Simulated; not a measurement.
# CaF6Ti, r2SCAN +U: a self-consistent calculation at fixed positions

Program: an electronic-structure code (development build), plane waves with its own PAW datasets. The cell matches entry 1533036 of the Crystallography Open Database, at 1.038 times its volume per atom.

## Input

Lengths are in Å, energies in eV and positions fractional. Keys for the starting density, mixing and convergence are left out.

```yaml
crystal:
  lattice:
    - [2.92211143, 1.68707756, 4.77178619]
    - [-2.92211143, 1.68707756, 4.77178619]
    - [0.0, -3.37416525, 4.77178619]
  atoms:
    - { symbol: Ca, position: [0.5, 0.5, 0.5] }
    - { symbol: F, position: [0.234, 0.724, 0.234] }
    - { symbol: F, position: [0.234, 0.234, 0.724] }
    - { symbol: F, position: [0.724, 0.234, 0.234] }
    - { symbol: F, position: [0.766, 0.276, 0.766] }
    - { symbol: F, position: [0.276, 0.766, 0.766] }
    - { symbol: F, position: [0.766, 0.766, 0.276] }
    - { symbol: Ti, position: [0.0, 0.0, 0.0] }
kpoints:
  mp_grid: { grid: [4, 4, 4], shift: [0.0, 0.0, 0.0] }
magnetization:
  spin_polarized: false
scf:
  occupations: { method: fermi_dirac }
hamiltonian:
  pseudopotentials: { kind: paw }
  xc: r2scan
  hubbard:
    projectors: all-electron-ortho-atomic
    sites: [{ species: Ti, l: d, u_eff: 4.04 }]
basis:
  ecutwfc: 500
```

## Result

- Free energy: -9194.3842 eV per cell, -1149.2980 eV per atom (its zero depends on the PAW datasets)
- Energy extrapolated to zero smearing: -9194.3842 eV per cell
- Valence electrons: 64
- k-points at the start of the run: 13
- Spin: not polarised

Electrons near each atom are the smooth valence density's integral over a sphere (radii in Å: Ca 1.40, F 0.96, Ti 1.40). The spheres may overlap, only waves up to 11 Å⁻¹ are summed, and the values aren't ionic charges.

| Atom | Electrons |
|---|---|
| Ca 1 | 8.62 |
| F 2 | 6.75 |
| F 3 | 6.75 |
| F 4 | 6.75 |
| F 5 | 6.75 |
| F 6 | 6.75 |
| F 7 | 6.75 |
| Ti 8 | 11.39 |

Eigenvalues of the Hubbard occupation matrices (for one spin):

- Ti 8 3d: 0.12 0.13 0.13 0.25 0.25

Long-wave Fourier components of the smooth valence density, as the integral over the cell of the density times exp(-iG·r), in electrons:

| h k l | d, Å | Re | Im |
|---|---|---|---|
| 0 0 1 | 4.772 | 2.02 | 0.00 |
| 0 1 0 | 4.772 | 2.02 | 0.00 |
| 1 0 0 | 4.772 | 2.02 | 0.00 |
| 1 1 1 | 4.772 | 15.5 | 0.00 |
| 0 1 1 | 4.133 | 27.2 | 0.00 |
| 1 1 0 | 4.133 | 27.2 | 0.00 |
| 1 0 1 | 4.133 | 27.2 | 0.00 |
| 0 1 -1 | 2.922 | 1.39 | 0.00 |
| 1 0 -1 | 2.922 | 1.39 | 0.00 |
| 1 -1 0 | 2.922 | 1.39 | 0.00 |
| 1 1 2 | 2.922 | 2.28 | 0.00 |
| 1 2 1 | 2.922 | 2.28 | 0.00 |
| 2 1 1 | 2.922 | 2.28 | 0.00 |
| 1 1 -1 | 2.492 | -2.40 | 0.00 |

This state isn't known to be the ground state.
